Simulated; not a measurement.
# As4Co8, PBE with spin-orbit coupling: a self-consistent calculation at fixed positions

Program: an electronic-structure code (development build), plane waves with its own PAW datasets. The cell is a known structure type with other elements put in, at an estimated volume. It was generated, and needn't be a real material.

## Input

Lengths are in Å, energies in eV and positions fractional. Keys for the starting density, mixing and convergence are left out.

```yaml
crystal:
  lattice:
    - [6.875921, 0.0, 0.0]
    - [0.0, 5.874917, 0.0]
    - [0.0, 0.0, 3.655435]
  atoms:
    - { symbol: As, position: [0.1249, 0.2461, 0.25] }
    - { symbol: As, position: [0.8751, 0.7539, 0.75] }
    - { symbol: As, position: [0.6249, 0.2539, 0.75] }
    - { symbol: As, position: [0.3751, 0.7461, 0.25] }
    - { symbol: Co, position: [0.0647, 0.856, 0.25] }
    - { symbol: Co, position: [0.9353, 0.144, 0.75] }
    - { symbol: Co, position: [0.5647, 0.644, 0.75] }
    - { symbol: Co, position: [0.4353, 0.356, 0.25] }
    - { symbol: Co, position: [0.8343, 0.4685, 0.25] }
    - { symbol: Co, position: [0.1657, 0.5315, 0.75] }
    - { symbol: Co, position: [0.3343, 0.0315, 0.75] }
    - { symbol: Co, position: [0.6657, 0.9685, 0.25] }
kpoints:
  mp_grid: { grid: [3, 3, 5], shift: [0.5, 0.0, 0.0] }
magnetization:
  noncollinear: true
  spin_orbit: true
scf:
  occupations: { method: fermi_dirac }
hamiltonian:
  pseudopotentials: { kind: paw_fr }
  xc: pbe
basis:
  ecutwfc: 420
```

## Result

- Free energy: -60437.7294 eV per cell, -5036.4775 eV per atom (its zero depends on the PAW datasets)
- Energy extrapolated to zero smearing: -60437.4710 eV per cell
- Valence electrons: 196
- k-points at the start of the run: 12
- Spin: spinor wavefunctions, with every site's spin moment under 0.01 μB

Electrons near each atom are the smooth valence density's integral over a sphere (radii in Å: As 1.40, Co 1.39). The spheres may overlap, only waves up to 11 Å⁻¹ are summed, and the values aren't ionic charges.

| Atom | Electrons |
|---|---|
| As 1 | 14.71 |
| As 2 | 14.71 |
| As 3 | 14.71 |
| As 4 | 14.71 |
| Co 5 | 17.22 |
| Co 6 | 17.22 |
| Co 7 | 17.22 |
| Co 8 | 17.22 |
| Co 9 | 16.69 |
| Co 10 | 16.69 |
| Co 11 | 16.69 |
| Co 12 | 16.69 |

Long-wave Fourier components of the smooth valence density, as its integral over the cell times exp(-iG·r), in electrons:

| h k l | d, Å | Re | Im |
|---|---|---|---|
| 1 1 0 | 4.467 | 5.11 | 0.00 |
| 1 -1 0 | 4.467 | 5.11 | 0.00 |
| 2 0 0 | 3.438 | 10.8 | 0.00 |
| 1 0 1 | 3.228 | -5.32 | 0.00 |
| 1 0 -1 | 3.228 | 5.32 | 0.00 |
| 2 1 0 | 2.967 | -2.41 | 0.00 |
| 2 -1 0 | 2.967 | 2.41 | 0.00 |
| 0 2 0 | 2.938 | -5.23 | 0.00 |
| 1 1 1 | 2.829 | 3.23 | 0.00 |
| 1 1 -1 | 2.829 | -3.23 | 0.00 |
| 1 -1 1 | 2.829 | -3.23 | 0.00 |
| 1 -1 -1 | 2.829 | 3.23 | 0.00 |
| 1 2 0 | 2.701 | 1.23 | 0.00 |
| 1 -2 0 | 2.701 | -1.23 | 0.00 |

A later search on this cell and these settings reached a state 3.7 meV per atom lower, so the state above isn't the ground state.
